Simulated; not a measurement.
# NbCrF6, a composed functional: a self-consistent calculation at fixed positions

Program: an electronic-structure code (development build), plane waves with its own PAW datasets. The cell is strained, with displaced atoms. It was generated, and needn't be a real material.

## Input

Lengths are in Å, energies in eV and positions fractional. Keys for the starting density, mixing and convergence are left out.

```yaml
crystal:
  lattice:
    - [0.008691, 5.764717, -0.029689]
    - [5.756876, 0.008691, 0.068354]
    - [2.830637, 2.909353, -4.272125]
  atoms:
    - { symbol: Nb, position: [0.003888, 0.998038, 0.991327] }
    - { symbol: Cr, position: [0.504133, 0.515087, 0.988013] }
    - { symbol: F, position: [0.25102, 0.230042, 0.995646] }
    - { symbol: F, position: [0.24652, 0.770148, 0.991131] }
    - { symbol: F, position: [0.747409, 0.770637, 0.990981] }
    - { symbol: F, position: [0.756197, 0.254043, 0.004734] }
    - { symbol: F, position: [0.217999, 0.20477, 0.584373] }
    - { symbol: F, position: [0.779074, 0.787307, 0.441119] }
kpoints:
  mp_grid: { grid: [4, 4, 4], shift: [0.5, 0.5, 0.0] }
magnetization:
  spin_polarized: false
scf:
  occupations: { method: fermi_dirac, width: 0.0242 }
  lower_state_search: "off"
hamiltonian:
  pseudopotentials: { kind: paw }
  xc:
    exchange: { pbe: { weight: 1.0, kappa: 0.663, mu: 0.109 } }
    correlation: lyp
basis:
  ecutwfc: 420
```

## Result

- Free energy: -12605.7009 eV per cell, -1575.7126 eV per atom (its zero depends on the PAW datasets)
- Energy extrapolated to zero smearing: -12605.6822 eV per cell
- Valence electrons: 69
- k-points at the start of the run: 32
- Spin: not polarised

Electrons near each atom are the smooth valence density's integral over a sphere (radii in Å: Nb 1.40, Cr 1.40, F 0.96). The spheres may overlap, only waves up to 11 Å⁻¹ are summed, and the values aren't ionic charges.

| Atom | Electrons |
|---|---|
| Nb 1 | 12.43 |
| Cr 2 | 13.00 |
| F 3 | 6.71 |
| F 4 | 6.74 |
| F 5 | 6.72 |
| F 6 | 6.69 |
| F 7 | 6.81 |
| F 8 | 6.71 |

Long-wave Fourier components of the smooth valence density, as its integral over the cell times exp(-iG·r), in electrons:

| h k l | d, Å | Re | Im |
|---|---|---|---|
| 0 1 0 | 4.834 | 3.51 | 1.25 |
| 1 0 1 | 4.808 | 1.76 | -0.58 |
| 1 0 0 | 4.762 | 0.55 | 0.17 |
| 0 1 1 | 4.728 | 1.80 | 0.65 |
| 0 0 1 | 4.290 | 33.6 | 2.90 |
| 1 1 1 | 4.080 | 31.6 | -2.15 |
| 1 -1 0 | 4.066 | 31.5 | -0.50 |
| 1 -1 1 | 2.988 | 6.40 | 2.03 |
| 1 1 0 | 2.971 | 6.06 | -2.50 |
| 1 1 2 | 2.942 | 6.09 | 0.57 |
| 1 -1 -1 | 2.916 | 5.58 | -2.27 |
| 2 0 1 | 2.882 | 4.77 | -0.93 |
| 0 2 1 | 2.878 | 5.07 | 0.23 |
| 0 1 -1 | 2.586 | -6.89 | 0.35 |

This state isn't known to be the ground state.
